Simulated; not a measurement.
# F4S4Hg6, PBE: a self-consistent calculation at fixed positions

Program: an electronic-structure code (development build), plane waves with its own PAW datasets. The cell is a slab in vacuum. It was generated, and needn't be a real material.

## Input

Lengths are in Å, energies in eV and positions fractional. Keys for the starting density, mixing and convergence are left out.

```yaml
crystal:
  lattice:
    - [7.110736, 0.0, 0.0]
    - [-0.010355, 11.940316, 0.0]
    - [0.0, 0.0, 17.50513273]
  atoms:
    - { symbol: F, position: [0.20325, 0.638628, 0.57177552] }
    - { symbol: F, position: [0.195429, 0.178777, 0.52640552] }
    - { symbol: F, position: [0.541855, 0.355492, 0.42822448] }
    - { symbol: F, position: [0.647976, 0.893935, 0.44551564] }
    - { symbol: S, position: [0.701411, 0.139047, 0.57021457] }
    - { symbol: S, position: [0.04278, 0.433075, 0.42857292] }
    - { symbol: S, position: [0.707036, 0.607055, 0.52377596] }
    - { symbol: S, position: [0.140927, 0.894541, 0.44433375] }
    - { symbol: Hg, position: [0.508424, 0.10023, 0.45886368] }
    - { symbol: Hg, position: [0.291621, 0.431413, 0.52786604] }
    - { symbol: Hg, position: [0.951339, 0.016554, 0.52234911] }
    - { symbol: Hg, position: [0.51049, 0.764128, 0.55859221] }
    - { symbol: Hg, position: [0.854234, 0.308691, 0.50923377] }
    - { symbol: Hg, position: [0.949826, 0.730414, 0.47929329] }
kpoints:
  mp_grid: { grid: [3, 2, 1], shift: [0.0, 0.0, 0.0] }
magnetization:
  spin_polarized: false
scf:
  occupations: { method: fermi_dirac }
hamiltonian:
  pseudopotentials: { kind: paw }
  xc: pbe
basis:
  ecutwfc: 420
```

## Result

- Free energy: -89715.9767 eV per cell, -6408.2841 eV per atom (its zero depends on the PAW datasets)
- Energy extrapolated to zero smearing: -89715.9502 eV per cell
- Valence electrons: 172
- k-points at the start of the run: 4
- Spin: not polarised

Electrons near each atom are the smooth valence density's integral over a sphere (radii in Å: F 0.96, S 1.32, Hg 1.40). The spheres may overlap, only waves up to 11 Å⁻¹ are summed, and the values aren't ionic charges.

| Atom | Electrons |
|---|---|
| F 1 | 6.57 |
| F 2 | 6.58 |
| F 3 | 6.55 |
| F 4 | 6.56 |
| S 5 | 5.24 |
| S 6 | 5.09 |
| S 7 | 5.17 |
| S 8 | 5.17 |
| Hg 9 | 18.32 |
| Hg 10 | 18.31 |
| Hg 11 | 18.53 |
| Hg 12 | 18.38 |
| Hg 13 | 18.46 |
| Hg 14 | 18.51 |

Long-wave Fourier components of the smooth valence density, as its integral over the cell times exp(-iG·r), in electrons:

| h k l | d, Å | Re | Im |
|---|---|---|---|
| 0 0 1 | 17.505 | -163 | 4.30 |
| 0 1 0 | 11.940 | 7.67 | -2.71 |
| 0 1 1 | 9.864 | -12.8 | -0.24 |
| 0 1 -1 | 9.864 | -2.29 | 6.94 |
| 0 0 2 | 8.753 | 139 | -8.03 |
| 1 0 0 | 7.111 | 3.74 | 8.90 |
| 0 1 2 | 7.059 | 16.0 | 1.94 |
| 0 1 -2 | 7.059 | -1.63 | -12.2 |
| 1 0 1 | 6.588 | -1.43 | -9.11 |
| 1 0 -1 | 6.588 | -9.05 | -8.50 |
| 1 -1 0 | 6.112 | -1.99 | 15.8 |
| 1 1 0 | 6.107 | -1.96 | 19.8 |
| 0 2 0 | 5.970 | -14.0 | 3.58 |
| 0 0 3 | 5.835 | -105 | 10.8 |

This state isn't known to be the ground state.
